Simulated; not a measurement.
# C6AsNH6, r2SCAN: a self-consistent calculation at fixed positions

Program: an electronic-structure code (development build), plane waves with its own PAW datasets. The system is an isolated atom, molecule or cluster in a periodic box.

## Input

Lengths are in Å, energies in eV and positions fractional. Keys for the starting density, mixing and convergence are left out.

```yaml
crystal:
  lattice:
    - [15.394093, 0.0, 0.0]
    - [0.0, 15.146977, 0.0]
    - [0.0, 0.0, 17.040999]
  atoms:
    - { symbol: C, position: [0.470048089, 0.591991233, 0.61003431] }
    - { symbol: C, position: [0.443784896, 0.557236044, 0.521482469] }
    - { symbol: C, position: [0.528092061, 0.516855915, 0.477595582] }
    - { symbol: C, position: [0.586011859, 0.56548269, 0.456967116] }
    - { symbol: As, position: [0.494857868, 0.638541056, 0.678715406] }
    - { symbol: "N", position: [0.52887157, 0.411787657, 0.478758231] }
    - { symbol: C, position: [0.467797154, 0.397430103, 0.413492594] }
    - { symbol: C, position: [0.414156929, 0.383385612, 0.367574583] }
    - { symbol: H, position: [0.418618196, 0.604960571, 0.483970597] }
    - { symbol: H, position: [0.391667921, 0.497069206, 0.537866567] }
    - { symbol: H, position: [0.585597773, 0.631952983, 0.471127559] }
    - { symbol: H, position: [0.644343422, 0.543312499, 0.448693728] }
    - { symbol: H, position: [0.587801454, 0.404800285, 0.452284994] }
    - { symbol: H, position: [0.355656578, 0.361458944, 0.321284594] }
kpoints:
  mp_grid: { grid: [1, 1, 1], shift: [0.0, 0.0, 0.0] }
magnetization:
  spin_polarized: false
scf:
  occupations: { method: cold, width: 0.0239 }
  lower_state_search: "off"
hamiltonian:
  pseudopotentials: { kind: paw }
  xc: r2scan
basis:
  ecutwfc: 500
```

## Result

- Free energy: -6843.9257 eV per cell, -488.8518 eV per atom (its zero depends on the PAW datasets)
- Energy extrapolated to zero smearing: -6843.9257 eV per cell
- Valence electrons: 50
- k-points at the start of the run: 1
- Spin: not polarised

Electrons near each atom are the smooth valence density's integral over a sphere (radii in Å: C 1.06, As 1.40, N 1.02, H 0.66). The spheres may overlap, only waves up to 11 Å⁻¹ are summed, and the values aren't ionic charges.

| Atom | Electrons |
|---|---|
| C 1 | 4.79 |
| C 2 | 4.28 |
| C 3 | 4.68 |
| C 4 | 5.10 |
| As 5 | 15.10 |
| N 6 | 5.28 |
| C 7 | 4.72 |
| C 8 | 4.51 |
| H 9 | 0.94 |
| H 10 | 0.71 |
| H 11 | 0.93 |
| H 12 | 1.04 |
| H 13 | 0.97 |
| H 14 | 0.66 |

Long-wave Fourier components of the smooth valence density, as the integral over the cell of the density times exp(-iG·r), in electrons:

| h k l | d, Å | Re | Im |
|---|---|---|---|
| 0 0 1 | 17.041 | -37.1 | 7.70 |
| 1 0 0 | 15.394 | -46.1 | -1.90 |
| 0 1 0 | 15.147 | -38.9 | 9.42 |
| 1 0 1 | 11.423 | 33.8 | -8.11 |
| 1 0 -1 | 11.423 | 34.1 | 8.93 |
| 0 1 1 | 11.321 | 15.1 | -8.24 |
| 0 1 -1 | 11.321 | 45.2 | 0.21 |
| 1 1 0 | 10.797 | 34.2 | -8.37 |
| 1 -1 0 | 10.797 | 37.3 | 10.4 |
| 1 1 1 | 9.120 | -12.4 | 11.2 |
| 1 1 -1 | 9.120 | -40.6 | -3.49 |
| 1 -1 1 | 9.120 | -42.9 | -1.50 |
| 1 -1 -1 | 9.120 | -14.1 | -6.24 |
| 0 0 2 | 8.521 | 11.7 | -2.65 |

This state isn't known to be the ground state.
